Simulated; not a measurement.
# AuHo, HSE06: a self-consistent calculation at fixed positions

Program: an electronic-structure code (development build), plane waves with its own PAW datasets. The cell matches entry 1510177 of the Crystallography Open Database, at 1.010 times its volume per atom.

## Input

Lengths are in Å, energies in eV and positions fractional. Keys for the starting density, mixing and convergence are left out.

```yaml
crystal:
  lattice:
    - [3.55238507, 0.0, 0.0]
    - [0.0, 3.55238507, 0.0]
    - [0.0, 0.0, 3.55238507]
  atoms:
    - { symbol: Au, position: [0.0, 0.0, 0.0] }
    - { symbol: Ho, position: [0.5, 0.5, 0.5], spin: 4.0 }
kpoints:
  mp_grid: { grid: [5, 5, 5], shift: [0, 0, 0] }
magnetization:
  spin_polarized: true
scf:
  occupations: { method: fermi_dirac }
hamiltonian:
  pseudopotentials: { kind: paw }
  xc: hse06
basis:
  ecutwfc: 420
```

## Result

- Free energy: -24473.9381 eV per cell, -12236.9690 eV per atom (its zero depends on the PAW datasets)
- Energy extrapolated to zero smearing: -24473.9262 eV per cell
- Valence electrons: 40
- k-points at the start of the run: 10
- Spin: collinear
- Total spin moment of the cell: about 4.0 μB

Electrons near each atom are the smooth valence density's integral over a sphere (radii in Å: Au 1.40, Ho 1.40). The spheres may overlap, only waves up to 11 Å⁻¹ are summed, and the values aren't ionic charges. The spin moments are the program's own, from other spheres that don't overlap.

| Atom | Electrons | Spin moment, μB |
|---|---|---|
| Au 1 | 17.97 | -0.01 |
| Ho 2 | 18.71 | 4.03 |

Long-wave Fourier components of the smooth valence density, as its integral over the cell times exp(-iG·r), in electrons:

| h k l | d, Å | Re | Im |
|---|---|---|---|
| 0 0 1 | 3.552 | -1.41 | 0.00 |
| 0 1 0 | 3.552 | -1.41 | 0.00 |
| 1 0 0 | 3.552 | -1.41 | 0.00 |
| 0 1 1 | 2.512 | 21.4 | 0.00 |
| 0 1 -1 | 2.512 | 21.4 | 0.00 |
| 1 0 1 | 2.512 | 21.4 | 0.00 |
| 1 0 -1 | 2.512 | 21.4 | 0.00 |
| 1 1 0 | 2.512 | 21.4 | 0.00 |
| 1 -1 0 | 2.512 | 21.4 | 0.00 |
| 1 1 1 | 2.051 | -2.36 | 0.00 |
| 1 1 -1 | 2.051 | -2.36 | 0.00 |
| 1 -1 1 | 2.051 | -2.37 | 0.00 |
| 1 -1 -1 | 2.051 | -2.36 | 0.00 |
| 0 0 2 | 1.776 | 13.5 | 0.00 |

This state isn't known to be the ground state. A hybrid can settle in a wrong state on a partly filled d or f shell, so these values are doubtful.
